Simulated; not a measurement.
# O4Cl2Cd2Hg2, PBE: a self-consistent calculation at fixed positions

Program: an electronic-structure code (development build), plane waves with its own PAW datasets. The cell is a known structure type with other elements put in, then strained and with its atoms displaced. It was generated, and needn't be a real material.

## Input

Lengths are in Å, energies in eV and positions fractional. Keys for the starting density, mixing and convergence are left out.

```yaml
crystal:
  lattice:
    - [7.573094, -0.044464, 0.102194]
    - [-0.024259, 4.191972, 0.016674]
    - [-1.12875, 0.03101, 5.901554]
  atoms:
    - { symbol: O, position: [0.85782, 0.218439, 0.537416] }
    - { symbol: O, position: [0.131348, 0.745323, 0.463565] }
    - { symbol: O, position: [0.385084, 0.289613, 0.553033] }
    - { symbol: O, position: [0.607593, 0.722284, 0.438378] }
    - { symbol: Cl, position: [0.831186, 0.716356, 0.018639] }
    - { symbol: Cl, position: [0.183048, 0.245208, 0.943192] }
    - { symbol: Cd, position: [0.914879, 0.738475, 0.683489] }
    - { symbol: Cd, position: [0.087904, 0.246349, 0.330716] }
    - { symbol: Hg, position: [0.586679, 0.230067, 0.307125] }
    - { symbol: Hg, position: [0.417667, 0.704554, 0.668629] }
kpoints:
  mp_grid: { grid: [3, 4, 3], shift: [0.0, 0.5, 0.0] }
magnetization:
  spin_polarized: false
scf:
  occupations: { method: fermi_dirac, width: 0.03 }
  lower_state_search: "off"
hamiltonian:
  pseudopotentials: { kind: paw }
  xc: pbe
basis:
  ecutwfc: 420
```

## Result

- Free energy: -48556.8427 eV per cell, -4855.6843 eV per atom (its zero depends on the PAW datasets)
- Energy extrapolated to zero smearing: -48556.8261 eV per cell
- Valence electrons: 118
- k-points at the start of the run: 18
- Spin: not polarised

Electrons near each atom are the smooth valence density's integral over a sphere (radii in Å: O 0.95, Cl 1.28, Cd 1.40, Hg 1.40). The spheres may overlap, only waves up to 11 Å⁻¹ are summed, and the values aren't ionic charges.

| Atom | Electrons |
|---|---|
| O 1 | 5.50 |
| O 2 | 5.51 |
| O 3 | 5.60 |
| O 4 | 5.50 |
| Cl 5 | 6.28 |
| Cl 6 | 6.16 |
| Cd 7 | 18.83 |
| Cd 8 | 18.65 |
| Hg 9 | 18.45 |
| Hg 10 | 18.72 |

Long-wave Fourier components of the smooth valence density, as its integral over the cell times exp(-iG·r), in electrons:

| h k l | d, Å | Re | Im |
|---|---|---|---|
| 1 0 0 | 7.457 | 4.58 | -0.04 |
| 0 0 1 | 5.916 | -40.4 | 0.70 |
| 1 0 -1 | 5.087 | 2.41 | -0.30 |
| 1 0 1 | 4.285 | 6.10 | 3.78 |
| 0 1 0 | 4.192 | -5.37 | -0.52 |
| 2 0 0 | 3.729 | 22.9 | -0.20 |
| 1 -1 0 | 3.670 | 11.0 | 1.59 |
| 1 1 0 | 3.639 | -4.94 | 3.15 |
| 2 0 -1 | 3.437 | 32.1 | 0.48 |
| 0 1 1 | 3.434 | -40.9 | -6.30 |
| 0 1 -1 | 3.407 | 44.4 | 5.50 |
| 1 -1 -1 | 3.257 | 3.23 | -10.4 |
| 1 1 -1 | 3.213 | -7.00 | -1.86 |
| 1 1 1 | 2.997 | -12.0 | 1.41 |

This state isn't known to be the ground state.
